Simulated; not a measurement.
# Ca2Cl2Sb2H2, PBE: a self-consistent calculation at fixed positions

Program: an electronic-structure code (development build), plane waves with its own PAW datasets. The cell is a known structure type with other elements put in, at an estimated volume. It was generated, and needn't be a real material.

## Input

Lengths are in Å, energies in eV and positions fractional. Keys for the starting density, mixing and convergence are left out.

```yaml
crystal:
  lattice:
    - [4.565046, 0.0, 0.0]
    - [0.0, 4.565046, 0.0]
    - [0.0, 0.0, 8.856908]
  atoms:
    - { symbol: Ca, position: [0.25, 0.25, 0.15473] }
    - { symbol: Ca, position: [0.75, 0.75, 0.84527] }
    - { symbol: Cl, position: [0.75, 0.25, 0.5] }
    - { symbol: Cl, position: [0.25, 0.75, 0.5] }
    - { symbol: Sb, position: [0.25, 0.25, 0.65441] }
    - { symbol: Sb, position: [0.75, 0.75, 0.34559] }
    - { symbol: H, position: [0.75, 0.25, 0.0] }
    - { symbol: H, position: [0.25, 0.75, 0.0] }
kpoints:
  mp_grid: { grid: [4, 4, 2], shift: [0.0, 0.0, 0.0] }
magnetization:
  spin_polarized: false
scf:
  occupations: { method: fermi_dirac }
  lower_state_search: "off"
hamiltonian:
  pseudopotentials: { kind: paw }
  xc: pbe
basis:
  ecutwfc: 420
```

## Result

- Free energy: -18792.7826 eV per cell, -2349.0978 eV per atom (its zero depends on the PAW datasets)
- Energy extrapolated to zero smearing: -18792.6995 eV per cell
- Valence electrons: 66
- k-points at the start of the run: 12
- Spin: not polarised

Electrons near each atom are the smooth valence density's integral over a sphere (radii in Å: Ca 1.40, Cl 1.28, Sb 1.40, H 0.66). The spheres may overlap, only waves up to 11 Å⁻¹ are summed, and the values aren't ionic charges.

| Atom | Electrons |
|---|---|
| Ca 1 | 8.27 |
| Ca 2 | 8.27 |
| Cl 3 | 6.29 |
| Cl 4 | 6.29 |
| Sb 5 | 13.05 |
| Sb 6 | 13.05 |
| H 7 | 0.58 |
| H 8 | 0.58 |

Long-wave Fourier components of the smooth valence density, as its integral over the cell times exp(-iG·r), in electrons:

| h k l | d, Å | Re | Im |
|---|---|---|---|
| 0 0 1 | 8.857 | -16.4 | 0.00 |
| 0 0 2 | 4.428 | -1.61 | 0.00 |
| 0 1 1 | 4.058 | 6.73 | 0.00 |
| 0 1 -1 | 4.058 | -6.73 | 0.00 |
| 1 0 1 | 4.058 | 6.73 | 0.00 |
| 1 0 -1 | 4.058 | -6.73 | 0.00 |
| 1 1 0 | 3.228 | -21.1 | 0.00 |
| 1 -1 0 | 3.228 | 21.1 | 0.00 |
| 0 1 2 | 3.179 | -28.1 | 0.00 |
| 0 1 -2 | 3.179 | 28.1 | 0.00 |
| 1 0 2 | 3.179 | -28.1 | 0.00 |
| 1 0 -2 | 3.179 | 28.1 | 0.00 |
| 1 1 1 | 3.033 | -1.73 | 0.00 |
| 1 1 -1 | 3.033 | -1.73 | 0.00 |

This state isn't known to be the ground state.
